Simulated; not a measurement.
# HgO2K2, r2SCAN: a self-consistent calculation at fixed positions

Program: an electronic-structure code (development build), plane waves with its own PAW datasets. The cell is strained, with displaced atoms. It was generated, and needn't be a real material.

## Input

Lengths are in Å, energies in eV and positions fractional. Keys for the starting density, mixing and convergence are left out.

```yaml
crystal:
  lattice:
    - [0.134569, 4.025276, -0.022023]
    - [3.937499, 0.134569, 0.056105]
    - [1.936033, 2.119176, -6.965808]
  atoms:
    - { symbol: Hg, position: [0.972367, 0.989478, 0.028112] }
    - { symbol: O, position: [0.185989, 0.16539, 0.721616] }
    - { symbol: O, position: [0.867509, 0.822626, 0.275621] }
    - { symbol: K, position: [0.383893, 0.402426, 0.313726] }
    - { symbol: K, position: [0.717502, 0.706892, 0.645899] }
kpoints:
  mp_grid: { grid: [5, 5, 3], shift: [0.0, 0.5, 0.5] }
magnetization:
  spin_polarized: false
scf:
  occupations: { method: fermi_dirac }
  lower_state_search: "off"
hamiltonian:
  pseudopotentials: { kind: paw }
  xc: r2scan
basis:
  ecutwfc: 500
```

## Result

- Free energy: -18049.3910 eV per cell, -3609.8782 eV per atom (its zero depends on the PAW datasets)
- Energy extrapolated to zero smearing: -18049.3910 eV per cell
- Valence electrons: 50
- k-points at the start of the run: 38
- Spin: not polarised

Electrons near each atom are the smooth valence density's integral over a sphere (radii in Å: Hg 1.40, O 0.95, K 1.40). The spheres may overlap, only waves up to 11 Å⁻¹ are summed, and the values aren't ionic charges.

| Atom | Electrons |
|---|---|
| Hg 1 | 19.17 |
| O 2 | 5.52 |
| O 3 | 5.84 |
| K 4 | 7.88 |
| K 5 | 7.86 |

Long-wave Fourier components of the smooth valence density, as the integral over the cell of the density times exp(-iG·r), in electrons:

| h k l | d, Å | Re | Im |
|---|---|---|---|
| 0 0 1 | 6.980 | 7.94 | -4.03 |
| 1 0 1 | 3.874 | 16.4 | -0.09 |
| 1 0 0 | 3.849 | 14.3 | 3.52 |
| 0 1 0 | 3.812 | 13.0 | 3.49 |
| 0 1 1 | 3.754 | 17.7 | -0.16 |
| 0 0 2 | 3.490 | -2.02 | -6.39 |
| 1 0 2 | 3.060 | 15.5 | -1.80 |
| 0 1 -1 | 3.046 | 12.6 | -1.89 |
| 1 0 -1 | 3.023 | 12.6 | 1.39 |
| 0 1 2 | 2.960 | 15.1 | -4.73 |
| 1 1 1 | 2.910 | 28.8 | -5.21 |
| 1 -1 0 | 2.719 | 28.6 | -0.25 |
| 1 1 0 | 2.698 | 3.87 | 5.64 |
| 1 1 2 | 2.674 | 7.60 | 0.60 |

This state isn't known to be the ground state.
